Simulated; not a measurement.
# Tl2Pt2Mn2, ωPBEh: a self-consistent calculation at fixed positions

Program: an electronic-structure code (development build), plane waves with its own PAW datasets. The cell is a known structure type with other elements put in, at an estimated volume. It was generated, and needn't be a real material.

## Input

Lengths are in Å, energies in eV and positions fractional. Keys for the starting density, mixing and convergence are left out.

```yaml
crystal:
  lattice:
    - [4.622252, 0.0, 0.0]
    - [-2.311126, 4.00299, 0.0]
    - [0.0, 0.0, 5.955101]
  atoms:
    - { symbol: Tl, position: [0.3333, 0.6667, 0.75] }
    - { symbol: Tl, position: [0.6666, 0.3333, 0.25] }
    - { symbol: Pt, position: [0.3333, 0.6667, 0.25] }
    - { symbol: Pt, position: [0.6666, 0.3333, 0.75] }
    - { symbol: Mn, position: [0.0, 0.0, 0.0] }
    - { symbol: Mn, position: [0.0, 0.0, 0.5] }
kpoints:
  mp_grid: { grid: [3, 3, 2], shift: [0, 0, 0] }
magnetization:
  spin_polarized: false
scf:
  occupations: { method: fermi_dirac }
hamiltonian:
  pseudopotentials: { kind: paw }
  xc: wpbeh
basis:
  ecutwfc: 420
```

## Result

The hybrid ran on the mesh above. Its free energy and density were then corrected to a 5×5×3 mesh, by adding the change that a PBE run showed between the two meshes.

- Free energy: -55689.8106 eV per cell, -9281.6351 eV per atom (its zero depends on the PAW datasets)
- Valence electrons: 92
- k-points at the start of the run: 8
- Spin: not polarised

Electrons near each atom are the smooth valence density's integral over a sphere (radii in Å: Tl 1.40, Pt 1.40, Mn 1.40). The spheres may overlap, only waves up to 11 Å⁻¹ are summed, and the values aren't ionic charges.

| Atom | Electrons |
|---|---|
| Tl 1 | 11.46 |
| Tl 2 | 11.46 |
| Pt 3 | 17.04 |
| Pt 4 | 17.04 |
| Mn 5 | 14.02 |
| Mn 6 | 14.02 |

Long-wave Fourier components of the smooth valence density, as its integral over the cell times exp(-iG·r), in electrons:

| h k l | d, Å | Re | Im |
|---|---|---|---|
| 0 1 0 | 4.003 | 1.66 | 0.00 |
| 1 0 0 | 4.003 | 1.65 | -0.01 |
| 1 -1 0 | 4.003 | 1.65 | -0.01 |
| 0 1 1 | 3.322 | 7.36 | 0.00 |
| 0 1 -1 | 3.322 | -7.36 | 0.00 |
| 1 0 1 | 3.322 | -7.36 | 0.00 |
| 1 0 -1 | 3.322 | 7.36 | 0.00 |
| 1 -1 1 | 3.322 | 7.36 | 0.00 |
| 1 -1 -1 | 3.322 | -7.36 | 0.00 |
| 0 0 2 | 2.978 | -14.7 | 0.00 |
| 0 1 2 | 2.389 | 31.1 | 0.00 |
| 0 1 -2 | 2.389 | 31.1 | 0.00 |
| 1 0 2 | 2.389 | 31.1 | 0.00 |
| 1 0 -2 | 2.389 | 31.1 | 0.00 |

This state isn't known to be the ground state.
